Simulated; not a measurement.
# Se3In2Sr2Ga2H2Si2, a composed functional: a self-consistent calculation at fixed positions

Program: an electronic-structure code (development build), plane waves with its own PAW datasets. The cell is a stack of two films. It was generated, and needn't be a real material.

## Input

Lengths are in Å, energies in eV and positions fractional. Keys for the starting density, mixing and convergence are left out.

```yaml
crystal:
  lattice:
    - [4.10264, -0.038005, -0.078025]
    - [2.018405, 3.531271, -0.078603]
    - [-0.388063, -0.227365, 21.133419]
  atoms:
    - { symbol: Se, position: [0.680273, 0.866083, 0.044842] }
    - { symbol: Se, position: [0.720767, 0.831237, 0.325259] }
    - { symbol: In, position: [0.34111, 0.522771, 0.259052] }
    - { symbol: In, position: [0.010517, 0.199331, 0.103969] }
    - { symbol: Se, position: [0.04354, 0.222913, 0.419061] }
    - { symbol: Sr, position: [0.263367, 0.508375, 0.47421] }
    - { symbol: Sr, position: [0.261577, 0.504322, 0.730223] }
    - { symbol: Ga, position: [0.964043, 0.143599, 0.612047] }
    - { symbol: Ga, position: [0.928959, 0.183359, 0.871345] }
    - { symbol: H, position: [0.919424, 0.172165, 0.705555] }
    - { symbol: H, position: [0.922911, 0.172557, 0.958931] }
    - { symbol: Si, position: [0.618055, 0.826489, 0.593948] }
    - { symbol: Si, position: [0.588816, 0.837218, 0.840912] }
kpoints:
  mp_grid: { grid: [5, 5, 1], shift: [0.5, 0.0, 0.0] }
magnetization:
  spin_polarized: false
scf:
  occupations: { method: fermi_dirac }
  lower_state_search: "off"
hamiltonian:
  pseudopotentials: { kind: paw }
  xc: { exchange: { rpbe: 0.83, b88: 0.17 }, correlation: pbesol }
basis:
  ecutwfc: 420
```

## Result

- Free energy: -43703.7399 eV per cell, -3361.8261 eV per atom (its zero depends on the PAW datasets)
- Energy extrapolated to zero smearing: -43703.6266 eV per cell
- Valence electrons: 130
- k-points at the start of the run: 13
- Spin: not polarised

Electrons near each atom are the smooth valence density's integral over a sphere (radii in Å: Se 1.40, In 1.40, Sr 1.40, Ga 1.40, H 0.66, Si 1.40). The spheres may overlap, only waves up to 11 Å⁻¹ are summed, and the values aren't ionic charges.

| Atom | Electrons |
|---|---|
| Se 1 | 14.96 |
| Se 2 | 14.95 |
| In 3 | 11.34 |
| In 4 | 11.38 |
| Se 5 | 15.56 |
| Sr 6 | 8.65 |
| Sr 7 | 8.06 |
| Ga 8 | 12.23 |
| Ga 9 | 12.11 |
| H 10 | 0.66 |
| H 11 | 0.56 |
| Si 12 | 3.36 |
| Si 13 | 3.26 |

Long-wave Fourier components of the smooth valence density, as its integral over the cell times exp(-iG·r), in electrons:

| h k l | d, Å | Re | Im |
|---|---|---|---|
| 0 0 1 | 21.118 | -8.63 | -14.4 |
| 0 0 2 | 10.559 | 4.35 | 7.73 |
| 0 0 3 | 7.039 | 12.9 | -12.8 |
| 0 0 4 | 5.280 | -15.8 | -19.9 |
| 0 0 5 | 4.224 | -11.1 | -31.2 |
| 1 0 0 | 3.580 | 24.8 | 9.80 |
| 0 1 0 | 3.549 | 11.5 | -14.3 |
| 1 0 -1 | 3.542 | -9.58 | 6.54 |
| 1 1 0 | 3.521 | -1.56 | -10.4 |
| 0 0 6 | 3.520 | -20.1 | 1.85 |
| 1 0 1 | 3.517 | -4.31 | 23.5 |
| 0 1 -1 | 3.513 | -2.50 | 3.85 |
| 1 1 -1 | 3.498 | -9.47 | -17.4 |
| 0 1 1 | 3.487 | 22.6 | 8.41 |

This state isn't known to be the ground state.
